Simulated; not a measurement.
# Na4ZnP2, PBE: a self-consistent calculation at fixed positions

Program: an electronic-structure code (development build), plane waves with its own PAW datasets. The cell is a known structure type with other elements put in, then strained and with its atoms displaced. It was generated, and needn't be a real material.

## Input

Lengths are in Å, energies in eV and positions fractional. Keys for the starting density, mixing and convergence are left out.

```yaml
crystal:
  lattice:
    - [5.047199, 0.009906, 0.034407]
    - [-2.51502, 4.243821, -0.081807]
    - [0.052557, -2.958863, 8.586949]
  atoms:
    - { symbol: Na, position: [0.183175, 0.440525, 0.627449] }
    - { symbol: Na, position: [0.784553, 0.557016, 0.38876] }
    - { symbol: Zn, position: [0.991944, 0.00188, 0.008917] }
    - { symbol: P, position: [0.127852, 0.235942, 0.29558] }
    - { symbol: P, position: [0.898737, 0.852003, 0.729396] }
    - { symbol: Na, position: [0.415175, 0.827222, 0.208635] }
    - { symbol: Na, position: [0.596799, 0.197466, 0.790916] }
kpoints:
  mp_grid: { grid: [4, 5, 2], shift: [0.5, 0.0, 0.5] }
magnetization:
  spin_polarized: false
scf:
  occupations: { method: fermi_dirac }
  lower_state_search: "off"
hamiltonian:
  pseudopotentials: { kind: paw }
  xc: pbe
basis:
  ecutwfc: 420
```

## Result

- Free energy: -10778.4014 eV per cell, -1539.7716 eV per atom (its zero depends on the PAW datasets)
- Energy extrapolated to zero smearing: -10778.4010 eV per cell
- Valence electrons: 58
- k-points at the start of the run: 20
- Spin: not polarised

Electrons near each atom are the smooth valence density's integral over a sphere (radii in Å: Na 1.40, Zn 1.40, P 1.39). The spheres may overlap, only waves up to 11 Å⁻¹ are summed, and the values aren't ionic charges.

| Atom | Electrons |
|---|---|
| Na 1 | 8.29 |
| Na 2 | 8.30 |
| Zn 3 | 11.11 |
| P 4 | 4.35 |
| P 5 | 4.36 |
| Na 6 | 8.27 |
| Na 7 | 8.30 |

Long-wave Fourier components of the smooth valence density, as its integral over the cell times exp(-iG·r), in electrons:

| h k l | d, Å | Re | Im |
|---|---|---|---|
| 0 0 1 | 8.540 | 1.34 | 0.14 |
| 1 0 0 | 4.283 | 6.77 | 1.03 |
| 0 0 2 | 4.270 | -8.33 | -0.27 |
| 1 -1 0 | 4.251 | 3.71 | 1.27 |
| 0 1 -1 | 4.211 | 9.85 | 0.68 |
| 1 -1 1 | 4.137 | 5.68 | 0.02 |
| 1 0 -1 | 4.121 | 4.39 | -1.13 |
| 0 1 0 | 3.996 | 3.70 | -1.26 |
| 1 0 1 | 3.591 | 0.62 | 1.28 |
| 0 1 -2 | 3.590 | -1.60 | 2.68 |
| 1 -1 -1 | 3.543 | 4.43 | 1.14 |
| 1 -1 2 | 3.353 | 32.0 | -0.13 |
| 1 0 -2 | 3.321 | 31.4 | 3.27 |
| 0 1 1 | 3.223 | 31.0 | -0.74 |

This state isn't known to be the ground state.
